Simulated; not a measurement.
# BaMoP2O8, PBE: a self-consistent calculation at fixed positions

Program: an electronic-structure code (development build), plane waves with its own PAW datasets. The cell is strained, with displaced atoms. It was generated, and needn't be a real material.

## Input

Lengths are in Å, energies in eV and positions fractional. Keys for the starting density, mixing and convergence are left out.

```yaml
crystal:
  lattice:
    - [4.280168, 2.735002, 0.033515]
    - [4.177204, -2.574752, 0.006419]
    - [0.632694, -0.027296, -7.980735]
  atoms:
    - { symbol: Ba, position: [0.960512, 0.009351, 0.989198] }
    - { symbol: Mo, position: [0.985227, 0.979187, 0.505596] }
    - { symbol: P, position: [0.627288, 0.618329, 0.702167] }
    - { symbol: P, position: [0.323044, 0.38548, 0.300284] }
    - { symbol: O, position: [0.283018, 0.774344, 0.690101] }
    - { symbol: O, position: [0.247185, 0.700016, 0.319267] }
    - { symbol: O, position: [0.730925, 0.216586, 0.308152] }
    - { symbol: O, position: [0.774873, 0.273568, 0.67539] }
    - { symbol: O, position: [0.778312, 0.758437, 0.569686] }
    - { symbol: O, position: [0.224745, 0.24409, 0.438055] }
    - { symbol: O, position: [0.687805, 0.668482, 0.885774] }
    - { symbol: O, position: [0.305275, 0.322841, 0.108442] }
kpoints:
  mp_grid: { grid: [4, 4, 3], shift: [0.0, 0.5, 0.5] }
magnetization:
  spin_polarized: false
scf:
  occupations: { method: fermi_dirac }
  lower_state_search: "off"
hamiltonian:
  pseudopotentials: { kind: paw }
  xc: pbe
basis:
  ecutwfc: 420
```

## Result

- Free energy: -16962.5888 eV per cell, -1413.5491 eV per atom (its zero depends on the PAW datasets)
- Energy extrapolated to zero smearing: -16962.4613 eV per cell
- Valence electrons: 82
- k-points at the start of the run: 24
- Spin: not polarised

Electrons near each atom are the smooth valence density's integral over a sphere (radii in Å: Ba 1.40, Mo 1.40, P 1.39, O 0.95). The spheres may overlap, only waves up to 11 Å⁻¹ are summed, and the values aren't ionic charges.

| Atom | Electrons |
|---|---|
| Ba 1 | 7.30 |
| Mo 2 | 13.14 |
| P 3 | 9.16 |
| P 4 | 9.45 |
| O 5 | 5.87 |
| O 6 | 6.03 |
| O 7 | 5.66 |
| O 8 | 5.95 |
| O 9 | 5.96 |
| O 10 | 5.99 |
| O 11 | 5.81 |
| O 12 | 5.76 |

Long-wave Fourier components of the smooth valence density, as its integral over the cell times exp(-iG·r), in electrons:

| h k l | d, Å | Re | Im |
|---|---|---|---|
| 0 0 1 | 7.983 | -17.7 | 1.23 |
| 1 0 0 | 4.572 | 9.76 | 1.78 |
| 0 1 0 | 4.414 | 6.57 | 0.66 |
| 1 1 0 | 4.215 | 17.0 | 2.97 |
| 1 0 1 | 4.023 | -21.9 | 0.63 |
| 0 0 2 | 3.992 | 5.36 | -0.40 |
| 0 1 1 | 3.942 | -20.6 | -0.39 |
| 1 0 -1 | 3.914 | 5.94 | 0.17 |
| 1 1 1 | 3.847 | 6.61 | -0.33 |
| 0 1 -1 | 3.788 | 6.31 | -2.34 |
| 1 1 -1 | 3.617 | -21.4 | -2.42 |
| 1 0 2 | 3.056 | 14.1 | 0.86 |
| 0 1 2 | 3.033 | 11.5 | -0.85 |
| 1 1 2 | 3.013 | -5.30 | 2.58 |

This state isn't known to be the ground state.
